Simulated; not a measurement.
# BrBi2O4Yb, PBE: a self-consistent calculation at fixed positions

Program: an electronic-structure code (development build), plane waves with its own PAW datasets. The cell is strained, with displaced atoms. It was generated, and needn't be a real material.

## Input

Lengths are in Å, energies in eV and positions fractional. Keys for the starting density, mixing and convergence are left out.

```yaml
crystal:
  lattice:
    - [3.832392, -0.053494, 0.038906]
    - [-0.053494, 3.64563, -0.037661]
    - [0.09229, -0.089336, 9.396312]
  atoms:
    - { symbol: Br, position: [0.961148, 0.983369, 0.508249] }
    - { symbol: Bi, position: [0.514651, 0.489968, 0.701006] }
    - { symbol: Bi, position: [0.471731, 0.482465, 0.305388] }
    - { symbol: O, position: [0.503991, 0.040923, 0.849033] }
    - { symbol: O, position: [0.04818, 0.51556, 0.866173] }
    - { symbol: O, position: [0.494941, 0.995902, 0.166973] }
    - { symbol: O, position: [0.046446, 0.466365, 0.146005] }
    - { symbol: Yb, position: [0.048458, 0.994158, 0.995237] }
kpoints:
  mp_grid: { grid: [5, 5, 2], shift: [0.5, 0.5, 0.0] }
magnetization:
  spin_polarized: false
scf:
  occupations: { method: fermi_dirac }
  lower_state_search: "off"
hamiltonian:
  pseudopotentials: { kind: paw }
  xc: pbe
basis:
  ecutwfc: 420
```

## Result

- Free energy: -43642.7745 eV per cell, -5455.3468 eV per atom (its zero depends on the PAW datasets)
- Energy extrapolated to zero smearing: -43642.6563 eV per cell
- Valence electrons: 85
- k-points at the start of the run: 26
- Spin: not polarised

Electrons near each atom are the smooth valence density's integral over a sphere (radii in Å: Br 1.40, Bi 1.40, O 0.95, Yb 1.40). The spheres may overlap, only waves up to 11 Å⁻¹ are summed, and the values aren't ionic charges.

| Atom | Electrons |
|---|---|
| Br 1 | 6.14 |
| Bi 2 | 12.67 |
| Bi 3 | 12.72 |
| O 4 | 5.66 |
| O 5 | 5.66 |
| O 6 | 5.63 |
| O 7 | 5.62 |
| Yb 8 | 22.21 |

Long-wave Fourier components of the smooth valence density, as its integral over the cell times exp(-iG·r), in electrons:

| h k l | d, Å | Re | Im |
|---|---|---|---|
| 0 0 1 | 9.393 | 21.4 | 0.56 |
| 0 0 2 | 4.697 | 0.82 | 2.00 |
| 1 0 0 | 3.831 | 2.05 | -8.39 |
| 0 1 0 | 3.644 | 3.29 | -2.23 |
| 1 0 1 | 3.571 | 17.7 | -7.36 |
| 1 0 -1 | 3.523 | 22.5 | -8.31 |
| 0 1 -1 | 3.420 | 19.4 | -0.53 |
| 0 1 1 | 3.375 | 18.3 | 0.14 |
| 0 0 3 | 3.131 | 9.98 | 3.49 |
| 1 0 2 | 2.997 | 34.2 | -3.32 |
| 1 0 -2 | 2.941 | 30.6 | -3.14 |
| 0 1 -2 | 2.906 | 28.4 | 2.13 |
| 0 1 2 | 2.852 | 28.1 | 2.55 |
| 1 -1 0 | 2.678 | 14.4 | -3.50 |

This state isn't known to be the ground state.
